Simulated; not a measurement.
# Cr4F12, a composed functional: a self-consistent calculation at fixed positions

Program: an electronic-structure code (development build), plane waves with its own PAW datasets. The cell is a slab in vacuum. It was generated, and needn't be a real material.

## Input

Lengths are in Å, energies in eV and positions fractional. Keys for the starting density, mixing and convergence are left out.

```yaml
crystal:
  lattice:
    - [4.696136, 0.0, 0.0]
    - [2.409, 4.075807, 0.0]
    - [0.0, 0.0, 24.61245564]
  atoms:
    - { symbol: Cr, position: [0.77473, 0.756203, 0.42901971] }
    - { symbol: Cr, position: [0.412708, 0.396646, 0.60746072] }
    - { symbol: Cr, position: [0.438143, 0.445718, 0.34535359] }
    - { symbol: Cr, position: [0.111941, 0.085693, 0.5251411] }
    - { symbol: F, position: [0.129322, 0.757647, 0.38890666] }
    - { symbol: F, position: [0.804686, 0.355146, 0.56196503] }
    - { symbol: F, position: [0.471917, 0.095469, 0.38747262] }
    - { symbol: F, position: [0.107076, 0.741841, 0.56514993] }
    - { symbol: F, position: [0.790795, 0.450536, 0.38628454] }
    - { symbol: F, position: [0.399396, 0.108492, 0.55877263] }
    - { symbol: F, position: [0.43967, 0.775012, 0.46938037] }
    - { symbol: F, position: [0.122907, 0.390746, 0.65452468] }
    - { symbol: F, position: [0.099354, 0.432237, 0.48146131] }
    - { symbol: F, position: [0.803349, 0.011939, 0.65158157] }
    - { symbol: F, position: [0.8128, 0.083414, 0.47525743] }
    - { symbol: F, position: [0.451065, 0.717224, 0.65464641] }
kpoints:
  mp_grid: { grid: [5, 5, 1], shift: [0.0, 0.0, 0.0] }
magnetization:
  spin_polarized: false
scf:
  occupations: { method: gaussian, width: 0.0748 }
  lower_state_search: "off"
hamiltonian:
  pseudopotentials: { kind: paw }
  xc: { exchange: { pbe: 0.12, slater: 0.88 }, correlation: pbe }
efield:
  axis: 3
  dipole_correction: true
basis:
  ecutwfc: 420
```

## Result

- Free energy: -22668.8473 eV per cell, -1416.8030 eV per atom (its zero depends on the PAW datasets)
- Energy extrapolated to zero smearing: -22668.8019 eV per cell
- Valence electrons: 140
- k-points at the start of the run: 13
- Spin: not polarised

Electrons near each atom are the smooth valence density's integral over a sphere (radii in Å: Cr 1.40, F 0.96). The spheres may overlap, only waves up to 11 Å⁻¹ are summed, and the values aren't ionic charges.

| Atom | Electrons |
|---|---|
| Cr 1 | 14.87 |
| Cr 2 | 14.26 |
| Cr 3 | 13.73 |
| Cr 4 | 16.07 |
| F 5 | 6.72 |
| F 6 | 6.79 |
| F 7 | 6.72 |
| F 8 | 6.70 |
| F 9 | 6.73 |
| F 10 | 6.85 |
| F 11 | 6.70 |
| F 12 | 6.54 |
| F 13 | 6.67 |
| F 14 | 6.49 |
| F 15 | 6.70 |
| F 16 | 6.50 |

Long-wave Fourier components of the smooth valence density, as its integral over the cell times exp(-iG·r), in electrons:

| h k l | d, Å | Re | Im |
|---|---|---|---|
| 0 0 1 | 24.613 | -113 | 1.84 |
| 0 0 2 | 12.306 | 49.6 | -1.42 |
| 0 0 3 | 8.204 | 8.09 | -1.02 |
| 0 0 4 | 6.153 | -30.2 | 2.37 |
| 0 0 5 | 4.923 | 17.4 | 0.43 |
| 0 0 6 | 4.102 | 5.80 | -6.45 |
| 1 1 0 | 4.095 | 4.64 | 9.41 |
| 0 1 0 | 4.076 | -8.07 | -4.45 |
| 1 0 0 | 4.043 | -5.43 | -7.72 |
| 1 1 1 | 4.040 | -0.26 | -2.72 |
| 1 1 -1 | 4.040 | -2.81 | -4.62 |
| 0 1 1 | 4.021 | 8.53 | 7.92 |
| 0 1 -1 | 4.021 | -4.98 | -1.40 |
| 1 0 1 | 3.989 | 6.59 | 10.3 |

This state isn't known to be the ground state.
